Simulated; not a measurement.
# O6WSr2Co, HSE06: a self-consistent calculation at fixed positions

Program: an electronic-structure code (development build), plane waves with its own PAW datasets. The cell is a known structure type with other elements put in, at an estimated volume. It was generated, and needn't be a real material.

## Input

Lengths are in Å, energies in eV and positions fractional. Keys for the starting density, mixing and convergence are left out.

```yaml
crystal:
  lattice:
    - [0.0, 3.959052, 3.959052]
    - [3.959052, 0.0, 3.959052]
    - [3.959052, 3.959052, 0.0]
  atoms:
    - { symbol: O, position: [0.75, 0.25, 0.25] }
    - { symbol: O, position: [0.25, 0.75, 0.25] }
    - { symbol: O, position: [0.25, 0.75, 0.75] }
    - { symbol: O, position: [0.75, 0.25, 0.75] }
    - { symbol: O, position: [0.25, 0.25, 0.75] }
    - { symbol: O, position: [0.75, 0.75, 0.25] }
    - { symbol: W, position: [0.0, 0.0, 0.0] }
    - { symbol: Sr, position: [0.25, 0.25, 0.25] }
    - { symbol: Sr, position: [0.75, 0.75, 0.75] }
    - { symbol: Co, position: [0.5, 0.5, 0.5] }
kpoints:
  mp_grid: { grid: [2, 2, 2], shift: [0, 0, 0] }
magnetization:
  spin_polarized: false
scf:
  occupations: { method: fermi_dirac, width: 0.0787 }
hamiltonian:
  pseudopotentials: { kind: paw }
  xc: hse06
basis:
  ecutwfc: 420
```

## Result

The hybrid ran on the mesh above. Its free energy and density were then corrected to a 4×4×4 mesh, by adding the change that a PBE run showed between the two meshes.

- Free energy: -26013.8407 eV per cell, -2601.3841 eV per atom (its zero depends on the PAW datasets)
- Valence electrons: 87
- k-points at the start of the run: 3
- Spin: not polarised

Electrons near each atom are the smooth valence density's integral over a sphere (radii in Å: O 0.95, W 1.40, Sr 1.40, Co 1.39). The spheres may overlap, only waves up to 11 Å⁻¹ are summed, and the values aren't ionic charges.

| Atom | Electrons |
|---|---|
| O 1 | 5.75 |
| O 2 | 5.75 |
| O 3 | 5.75 |
| O 4 | 5.75 |
| O 5 | 5.75 |
| O 6 | 5.75 |
| W 7 | 12.98 |
| Sr 8 | 8.00 |
| Sr 9 | 8.00 |
| Co 10 | 17.21 |

Long-wave Fourier components of the smooth valence density, as its integral over the cell times exp(-iG·r), in electrons:

| h k l | d, Å | Re | Im |
|---|---|---|---|
| 0 0 1 | 4.572 | -4.59 | 0.00 |
| 0 1 0 | 4.572 | -4.59 | 0.00 |
| 1 0 0 | 4.572 | -4.59 | 0.00 |
| 1 1 1 | 4.572 | -4.59 | 0.00 |
| 0 1 1 | 3.959 | 21.2 | 0.00 |
| 1 0 1 | 3.959 | 21.2 | 0.00 |
| 1 1 0 | 3.959 | 21.2 | 0.00 |
| 0 1 -1 | 2.800 | 18.4 | 0.00 |
| 1 0 -1 | 2.800 | 18.4 | 0.00 |
| 1 1 2 | 2.800 | 18.4 | 0.00 |
| 1 -1 0 | 2.800 | 18.4 | 0.00 |
| 1 2 1 | 2.800 | 18.4 | 0.00 |
| 2 1 1 | 2.800 | 18.4 | 0.00 |
| 0 1 2 | 2.387 | -5.72 | 0.00 |

This state isn't known to be the ground state.
